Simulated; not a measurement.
# Mo2O6La2, r2SCAN: a self-consistent calculation at fixed positions

Program: an electronic-structure code (development build), plane waves with its own PAW datasets. The cell is a known structure type with other elements put in, at an estimated volume. It was generated, and needn't be a real material.

## Input

Lengths are in Å, energies in eV and positions fractional. Keys for the starting density, mixing and convergence are left out.

```yaml
crystal:
  lattice:
    - [0.0, 4.20288196, 4.20288196]
    - [4.20288196, 0.0, 4.20288196]
    - [4.20288196, 4.20288196, 0.0]
  atoms:
    - { symbol: Mo, position: [0.0, 0.0, 0.0], spin: 3.0 }
    - { symbol: Mo, position: [0.5, 0.5, 0.5], spin: 3.0 }
    - { symbol: O, position: [0.75, 0.25, 0.25] }
    - { symbol: O, position: [0.25, 0.75, 0.75] }
    - { symbol: O, position: [0.25, 0.75, 0.25] }
    - { symbol: O, position: [0.75, 0.25, 0.75] }
    - { symbol: O, position: [0.25, 0.25, 0.75] }
    - { symbol: O, position: [0.75, 0.75, 0.25] }
    - { symbol: La, position: [0.25, 0.25, 0.25] }
    - { symbol: La, position: [0.75, 0.75, 0.75] }
kpoints:
  mp_grid: { grid: [4, 4, 4], shift: [0.0, 0.0, 0.0] }
magnetization:
  spin_polarized: true
scf:
  occupations: { method: fermi_dirac, width: 0.0478 }
hamiltonian:
  pseudopotentials: { kind: paw }
  xc: r2scan
basis:
  ecutwfc: 500
```

## Result

- Free energy: -25885.9744 eV per cell, -2588.5974 eV per atom (its zero depends on the PAW datasets)
- Energy extrapolated to zero smearing: -25885.9737 eV per cell
- Valence electrons: 86
- k-points at the start of the run: 36 (the crystal's symmetry wasn't imposed)
- Spin: collinear
- Total spin moment of the cell: about 0.0 μB

Electrons near each atom are the smooth valence density's integral over a sphere (radii in Å: Mo 1.40, O 0.95, La 1.40). The spheres may overlap, only waves up to 11 Å⁻¹ are summed, and the values aren't ionic charges. The spin moments are the program's own, from other spheres that don't overlap.

| Atom | Electrons | Spin moment, μB |
|---|---|---|
| Mo 1 | 12.80 | -1.43 |
| Mo 2 | 12.80 | 1.43 |
| O 3 | 5.69 | 0.00 |
| O 4 | 5.69 | 0.00 |
| O 5 | 5.69 | 0.00 |
| O 6 | 5.69 | 0.00 |
| O 7 | 5.69 | 0.00 |
| O 8 | 5.69 | 0.00 |
| La 9 | 7.95 | 0.00 |
| La 10 | 7.95 | 0.00 |

Long-wave Fourier components of the smooth valence density, as its integral over the cell times exp(-iG·r), in electrons:

| h k l | d, Å | Re | Im |
|---|---|---|---|
| 0 1 1 | 4.203 | 18.3 | 0.00 |
| 1 0 1 | 4.203 | 18.3 | 0.00 |
| 1 1 0 | 4.203 | 18.3 | 0.00 |
| 0 1 -1 | 2.972 | 13.9 | 0.00 |
| 1 0 -1 | 2.972 | 13.9 | 0.00 |
| 1 2 1 | 2.972 | 13.9 | 0.00 |
| 1 -1 0 | 2.972 | 13.9 | 0.00 |
| 2 1 1 | 2.972 | 13.9 | 0.00 |
| 1 1 2 | 2.972 | 13.9 | 0.00 |
| 0 0 2 | 2.426 | -16.1 | 0.00 |
| 0 2 0 | 2.426 | -16.1 | 0.00 |
| 2 0 0 | 2.426 | -16.1 | 0.00 |
| 2 2 2 | 2.426 | -16.1 | 0.00 |
| 0 2 2 | 2.101 | 32.2 | 0.00 |

This state isn't known to be the ground state.
